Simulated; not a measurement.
# Ag4Cd4, a composed functional: a self-consistent calculation at fixed positions

Program: an electronic-structure code (development build), plane waves with its own PAW datasets. The cell is a known structure type with other elements put in, at an estimated volume, with no exact symmetry. It was generated, and needn't be a real material.

## Input

Lengths are in Å, energies in eV and positions fractional. Keys for the starting density, mixing and convergence are left out.

```yaml
crystal:
  lattice:
    - [3.15222367, 0.05849083, -3.2994133]
    - [0.07575636, 6.5981521, -0.0412243]
    - [3.34331668, 0.01726653, 3.49050631]
  atoms:
    - { symbol: Ag, position: [0.000814, 0.007347, 0.002444] }
    - { symbol: Ag, position: [0.993825, 0.496956, 0.017291] }
    - { symbol: Ag, position: [0.490195, 0.003891, 0.507115] }
    - { symbol: Ag, position: [0.496378, 0.482163, 0.510021] }
    - { symbol: Cd, position: [0.000474, 0.258734, 0.50101] }
    - { symbol: Cd, position: [0.996463, 0.750519, 0.51772] }
    - { symbol: Cd, position: [0.485812, 0.247993, 0.993049] }
    - { symbol: Cd, position: [0.486072, 0.763995, 0.988308] }
kpoints:
  mp_grid: { grid: [4, 3, 4], shift: [0.5, 0.5, 0.5] }
magnetization:
  spin_polarized: false
scf:
  occupations: { method: fermi_dirac }
  lower_state_search: "off"
hamiltonian:
  pseudopotentials: { kind: paw }
  xc:
    exchange: { pbe: { weight: 1.0, kappa: 1.14, mu: 0.1458 } }
    correlation: { pbe: { weight: 1.0, beta: 0.0895 } }
basis:
  ecutwfc: 420
```

## Result

- Free energy: -62861.3742 eV per cell, -7857.6718 eV per atom (its zero depends on the PAW datasets)
- Energy extrapolated to zero smearing: -62861.3560 eV per cell
- Valence electrons: 156
- k-points at the start of the run: 24
- Spin: not polarised

Electrons near each atom are the smooth valence density's integral over a sphere (radii in Å: Ag 1.40, Cd 1.40). The spheres may overlap, only waves up to 11 Å⁻¹ are summed, and the values aren't ionic charges.

| Atom | Electrons |
|---|---|
| Ag 1 | 18.11 |
| Ag 2 | 18.09 |
| Ag 3 | 18.11 |
| Ag 4 | 18.11 |
| Cd 5 | 18.84 |
| Cd 6 | 18.77 |
| Cd 7 | 18.84 |
| Cd 8 | 18.79 |

Long-wave Fourier components of the smooth valence density, as its integral over the cell times exp(-iG·r), in electrons:

| h k l | d, Å | Re | Im |
|---|---|---|---|
| 0 1 0 | 6.596 | 0.97 | -3.53 |
| 0 0 1 | 4.829 | -0.01 | 3.70 |
| 1 0 0 | 4.558 | 0.15 | -3.40 |
| 0 1 1 | 3.911 | 0.32 | 2.25 |
| 0 1 -1 | 3.881 | 4.32 | -0.19 |
| 1 1 0 | 3.795 | -2.86 | -0.23 |
| 1 -1 0 | 3.705 | -1.90 | -2.42 |
| 1 0 -1 | 3.390 | -3.40 | 1.93 |
| 0 2 0 | 3.298 | -3.39 | 5.42 |
| 1 0 1 | 3.243 | -2.97 | -4.27 |
| 1 1 -1 | 3.032 | 1.05 | -3.92 |
| 1 -1 -1 | 2.999 | -2.00 | 0.91 |
| 1 1 1 | 2.938 | -1.31 | -1.26 |
| 1 -1 1 | 2.884 | 0.24 | 3.42 |

This state isn't known to be the ground state.
